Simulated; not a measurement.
# Ba2Co2Br6, PBE: a self-consistent calculation at fixed positions

Program: an electronic-structure code (development build), plane waves with its own PAW datasets. The cell is a known structure type with other elements put in, then strained and with its atoms displaced. It was generated, and needn't be a real material.

## Input

Lengths are in Å, energies in eV and positions fractional. Keys for the starting density, mixing and convergence are left out.

```yaml
crystal:
  lattice:
    - [7.137449, -0.111413, 0.137515]
    - [-3.665211, 6.160432, -0.104006]
    - [0.108259, -0.032042, 5.463317]
  atoms:
    - { symbol: Ba, position: [0.335902, 0.64557, 0.204318] }
    - { symbol: Ba, position: [0.677217, 0.334638, 0.775327] }
    - { symbol: Co, position: [0.043636, 0.996734, 0.033801] }
    - { symbol: Co, position: [0.022216, 0.038723, 0.488903] }
    - { symbol: Br, position: [0.193167, 0.361773, 0.737588] }
    - { symbol: Br, position: [0.659971, 0.847405, 0.721957] }
    - { symbol: Br, position: [0.135821, 0.817303, 0.733532] }
    - { symbol: Br, position: [0.872831, 0.655066, 0.241894] }
    - { symbol: Br, position: [0.363519, 0.214546, 0.256543] }
    - { symbol: Br, position: [0.840293, 0.145285, 0.230433] }
kpoints:
  mp_grid: { grid: [3, 3, 4], shift: [0.0, 0.5, 0.5] }
magnetization:
  spin_polarized: false
scf:
  occupations: { method: fermi_dirac }
  lower_state_search: "off"
hamiltonian:
  pseudopotentials: { kind: paw }
  xc: pbe
basis:
  ecutwfc: 420
```

## Result

- Free energy: -38859.3222 eV per cell, -3885.9322 eV per atom (its zero depends on the PAW datasets)
- Energy extrapolated to zero smearing: -38859.1457 eV per cell
- Valence electrons: 96
- k-points at the start of the run: 18
- Spin: not polarised

Electrons near each atom are the smooth valence density's integral over a sphere (radii in Å: Ba 1.40, Co 1.39, Br 1.40). The spheres may overlap, only waves up to 11 Å⁻¹ are summed, and the values aren't ionic charges.

| Atom | Electrons |
|---|---|
| Ba 1 | 7.34 |
| Ba 2 | 7.33 |
| Co 3 | 16.85 |
| Co 4 | 16.83 |
| Br 5 | 6.22 |
| Br 6 | 6.16 |
| Br 7 | 6.24 |
| Br 8 | 6.22 |
| Br 9 | 6.28 |
| Br 10 | 6.26 |

Long-wave Fourier components of the smooth valence density, as its integral over the cell times exp(-iG·r), in electrons:

| h k l | d, Å | Re | Im |
|---|---|---|---|
| 1 -1 0 | 6.242 | 29.1 | -1.95 |
| 0 1 0 | 6.102 | 26.1 | -3.76 |
| 1 0 0 | 6.075 | 29.6 | -6.35 |
| 0 0 1 | 5.460 | 1.51 | -4.17 |
| 1 -1 1 | 4.192 | -1.65 | -10.1 |
| 1 0 1 | 4.118 | -3.97 | -5.67 |
| 0 1 -1 | 4.091 | -1.49 | 6.56 |
| 0 1 1 | 4.047 | -1.43 | 0.09 |
| 1 -1 -1 | 4.032 | -2.95 | -0.13 |
| 1 0 -1 | 4.006 | 1.47 | 2.48 |
| 1 -2 0 | 3.582 | 27.2 | 3.21 |
| 2 -1 0 | 3.565 | 26.1 | -12.4 |
| 1 1 0 | 3.487 | 27.4 | -3.12 |
| 2 -2 0 | 3.121 | 7.17 | -2.61 |

This state isn't known to be the ground state.
